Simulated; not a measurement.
# Pd2EuGa3, PBE: a self-consistent calculation at fixed positions

Program: an electronic-structure code (development build), plane waves with its own PAW datasets. The cell is a known structure type with other elements put in, then strained and with its atoms displaced. It was generated, and needn't be a real material.

## Input

Lengths are in Å, energies in eV and positions fractional. Keys for the starting density, mixing and convergence are left out.

```yaml
crystal:
  lattice:
    - [5.346875, 0.058125, -0.050976]
    - [-2.623099, 4.613934, 0.010404]
    - [-0.040182, -0.013729, 4.203603]
  atoms:
    - { symbol: Pd, position: [0.33212, 0.657049, 0.999801] }
    - { symbol: Pd, position: [0.665396, 0.334044, 0.011844] }
    - { symbol: Eu, position: [0.988194, 0.003554, 0.999695] }
    - { symbol: Ga, position: [0.508901, 0.008714, 0.500186] }
    - { symbol: Ga, position: [0.495942, 0.498482, 0.490443] }
    - { symbol: Ga, position: [0.992589, 0.496427, 0.498023] }
kpoints:
  mp_grid: { grid: [4, 4, 4], shift: [0.0, 0.0, 0.5] }
magnetization:
  spin_polarized: false
scf:
  occupations: { method: fermi_dirac }
  lower_state_search: "off"
hamiltonian:
  pseudopotentials: { kind: paw }
  xc: pbe
basis:
  ecutwfc: 420
```

## Result

- Free energy: -34058.7333 eV per cell, -5676.4556 eV per atom (its zero depends on the PAW datasets)
- Energy extrapolated to zero smearing: -34058.2978 eV per cell
- Valence electrons: 92
- k-points at the start of the run: 32
- Spin: not polarised

Electrons near each atom are the smooth valence density's integral over a sphere (radii in Å: Pd 1.40, Eu 1.40, Ga 1.40). The spheres may overlap, only waves up to 11 Å⁻¹ are summed, and the values aren't ionic charges.

| Atom | Electrons |
|---|---|
| Pd 1 | 17.50 |
| Pd 2 | 17.54 |
| Eu 3 | 14.70 |
| Ga 4 | 12.26 |
| Ga 5 | 12.32 |
| Ga 6 | 12.26 |

Long-wave Fourier components of the smooth valence density, as its integral over the cell times exp(-iG·r), in electrons:

| h k l | d, Å | Re | Im |
|---|---|---|---|
| 1 0 0 | 4.676 | -12.9 | 1.70 |
| 0 1 0 | 4.642 | -13.7 | -1.68 |
| 1 -1 0 | 4.590 | -12.0 | 1.46 |
| 0 0 1 | 4.203 | 9.17 | -1.78 |
| 1 0 -1 | 3.157 | 6.41 | -1.01 |
| 0 1 -1 | 3.125 | 7.33 | -0.90 |
| 1 -1 -1 | 3.120 | 8.65 | 1.29 |
| 0 1 1 | 3.106 | 5.71 | 1.41 |
| 1 0 1 | 3.096 | 7.89 | 0.79 |
| 1 -1 1 | 3.079 | 7.00 | 1.27 |
| 1 1 0 | 2.704 | 21.4 | 1.87 |
| 2 -1 0 | 2.673 | 20.9 | -0.25 |
| 1 -2 0 | 2.654 | 20.8 | -0.50 |
| 2 0 0 | 2.338 | 21.4 | 1.20 |

This state isn't known to be the ground state.
